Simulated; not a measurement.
# F6CdSe, r2SCAN: a self-consistent calculation at fixed positions

Program: an electronic-structure code (development build), plane waves with its own PAW datasets. The cell is a known structure type with other elements put in, at an estimated volume. It was generated, and needn't be a real material.

## Input

Lengths are in Å, energies in eV and positions fractional. Keys for the starting density, mixing and convergence are left out.

```yaml
crystal:
  lattice:
    - [5.364746, 0.0, 0.0]
    - [-2.682373, 4.646009, 0.0]
    - [-2.682373, 1.54867, 5.109329]
  atoms:
    - { symbol: F, position: [0.248, 0.085, 0.787] }
    - { symbol: F, position: [0.915, 0.376, 0.787] }
    - { symbol: F, position: [0.624, 0.752, 0.787] }
    - { symbol: F, position: [0.752, 0.915, 0.213] }
    - { symbol: F, position: [0.085, 0.624, 0.213] }
    - { symbol: F, position: [0.376, 0.248, 0.213] }
    - { symbol: Cd, position: [0.5, 0.5, 0.5] }
    - { symbol: Se, position: [0.0, 0.0, 0.0] }
kpoints:
  mp_grid: { grid: [4, 4, 4], shift: [0.0, 0.0, 0.5] }
magnetization:
  spin_polarized: false
scf:
  occupations: { method: cold, width: 0.0332 }
  lower_state_search: "off"
hamiltonian:
  pseudopotentials: { kind: paw }
  xc: r2scan
basis:
  ecutwfc: 500
```

## Result

- Free energy: -18602.5645 eV per cell, -2325.3206 eV per atom (its zero depends on the PAW datasets)
- Energy extrapolated to zero smearing: -18602.5645 eV per cell
- Valence electrons: 78
- k-points at the start of the run: 12
- Spin: not polarised

Electrons near each atom are the smooth valence density's integral over a sphere (radii in Å: F 0.96, Cd 1.40, Se 1.40). The spheres may overlap, only waves up to 11 Å⁻¹ are summed, and the values aren't ionic charges.

| Atom | Electrons |
|---|---|
| F 1 | 6.68 |
| F 2 | 6.68 |
| F 3 | 6.68 |
| F 4 | 6.68 |
| F 5 | 6.68 |
| F 6 | 6.68 |
| Cd 7 | 18.35 |
| Se 8 | 15.03 |

Long-wave Fourier components of the smooth valence density, as its integral over the cell times exp(-iG·r), in electrons:

| h k l | d, Å | Re | Im |
|---|---|---|---|
| 0 0 1 | 5.109 | 5.39 | 0.00 |
| 1 0 0 | 4.446 | -1.51 | 0.00 |
| 1 -1 -1 | 4.446 | -1.51 | 0.00 |
| 0 1 0 | 4.446 | -1.51 | 0.00 |
| 1 0 -1 | 3.973 | 30.4 | 0.00 |
| 1 -1 0 | 3.973 | 30.4 | 0.00 |
| 0 1 1 | 3.973 | 30.4 | 0.00 |
| 1 -1 -2 | 2.956 | 21.8 | 0.00 |
| 0 1 -1 | 2.956 | 21.8 | 0.00 |
| 1 0 1 | 2.956 | 21.8 | 0.00 |
| 1 1 0 | 2.682 | 7.30 | 0.00 |
| 1 -2 -1 | 2.682 | 7.30 | 0.00 |
| 2 -1 -1 | 2.682 | 7.30 | 0.00 |
| 0 1 2 | 2.559 | -3.05 | 0.00 |

This state isn't known to be the ground state.
